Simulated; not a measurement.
# Sn3Tl2Cl6O3K2, PBE: a self-consistent calculation at fixed positions

Program: an electronic-structure code (development build), plane waves with its own PAW datasets. The cell is a stack of two films. It was generated, and needn't be a real material.

## Input

Lengths are in Å, energies in eV and positions fractional. Keys for the starting density, mixing and convergence are left out.

```yaml
crystal:
  lattice:
    - [5.997474, 0.014664, 0.048851]
    - [2.938837, -5.656213, 0.047566]
    - [0.086068, -0.047614, 10.877068]
  atoms:
    - { symbol: Sn, position: [0.234899, 0.184018, 0.301293] }
    - { symbol: Tl, position: [0.569315, 0.522951, 0.451455] }
    - { symbol: Tl, position: [0.916661, 0.835129, 0.153744] }
    - { symbol: Cl, position: [0.081948, 0.50893, 0.44491] }
    - { symbol: Cl, position: [0.39589, 0.353099, 0.147709] }
    - { symbol: Cl, position: [0.384292, 0.860718, 0.148798] }
    - { symbol: Cl, position: [0.074102, 0.031035, 0.450387] }
    - { symbol: Cl, position: [0.555391, 0.014164, 0.436042] }
    - { symbol: Cl, position: [0.921632, 0.362203, 0.150746] }
    - { symbol: O, position: [0.01105, 0.750946, 0.840718] }
    - { symbol: O, position: [0.502038, 0.254178, 0.846581] }
    - { symbol: O, position: [0.848949, 0.088324, 0.673518] }
    - { symbol: Sn, position: [0.333011, 0.56202, 0.931881] }
    - { symbol: Sn, position: [0.694565, 0.922968, 0.765144] }
    - { symbol: K, position: [0.001545, 0.259233, 0.856797] }
    - { symbol: K, position: [0.341368, 0.57136, 0.669916] }
kpoints:
  mp_grid: { grid: [4, 3, 2], shift: [0.0, 0.0, 0.0] }
magnetization:
  spin_polarized: false
scf:
  occupations: { method: fermi_dirac }
  lower_state_search: "off"
hamiltonian:
  pseudopotentials: { kind: paw }
  xc: pbe
basis:
  ecutwfc: 420
```

## Result

- Free energy: -52220.0160 eV per cell, -3263.7510 eV per atom (its zero depends on the PAW datasets)
- Energy extrapolated to zero smearing: -52220.0110 eV per cell
- Valence electrons: 146
- k-points at the start of the run: 14
- Spin: not polarised

Electrons near each atom are the smooth valence density's integral over a sphere (radii in Å: Sn 1.40, Tl 1.40, Cl 1.28, O 0.95, K 1.40). The spheres may overlap, only waves up to 11 Å⁻¹ are summed, and the values aren't ionic charges.

| Atom | Electrons |
|---|---|
| Sn 1 | 12.62 |
| Tl 2 | 11.19 |
| Tl 3 | 11.17 |
| Cl 4 | 6.29 |
| Cl 5 | 6.33 |
| Cl 6 | 6.27 |
| Cl 7 | 6.30 |
| Cl 8 | 6.33 |
| Cl 9 | 6.31 |
| O 10 | 5.76 |
| O 11 | 5.69 |
| O 12 | 5.59 |
| Sn 13 | 12.50 |
| Sn 14 | 12.75 |
| K 15 | 7.84 |
| K 16 | 7.97 |

Long-wave Fourier components of the smooth valence density, as its integral over the cell times exp(-iG·r), in electrons:

| h k l | d, Å | Re | Im |
|---|---|---|---|
| 0 0 1 | 10.876 | 2.49 | -1.35 |
| 0 1 0 | 5.663 | -0.78 | -3.17 |
| 0 0 2 | 5.438 | -13.2 | 15.2 |
| 1 0 0 | 5.329 | -1.53 | -10.6 |
| 1 1 0 | 5.271 | 4.53 | 19.9 |
| 0 1 1 | 5.041 | -11.5 | 4.36 |
| 0 1 -1 | 5.005 | 3.49 | 5.91 |
| 1 0 1 | 4.805 | -8.80 | -8.94 |
| 1 1 1 | 4.777 | -19.4 | 28.1 |
| 1 0 -1 | 4.766 | 19.6 | 0.11 |
| 1 1 -1 | 4.710 | 21.8 | -1.29 |
| 0 1 2 | 3.939 | -10.4 | -0.69 |
| 0 1 -2 | 3.906 | -32.4 | 10.4 |
| 1 0 2 | 3.826 | 2.67 | -10.6 |

This state isn't known to be the ground state.
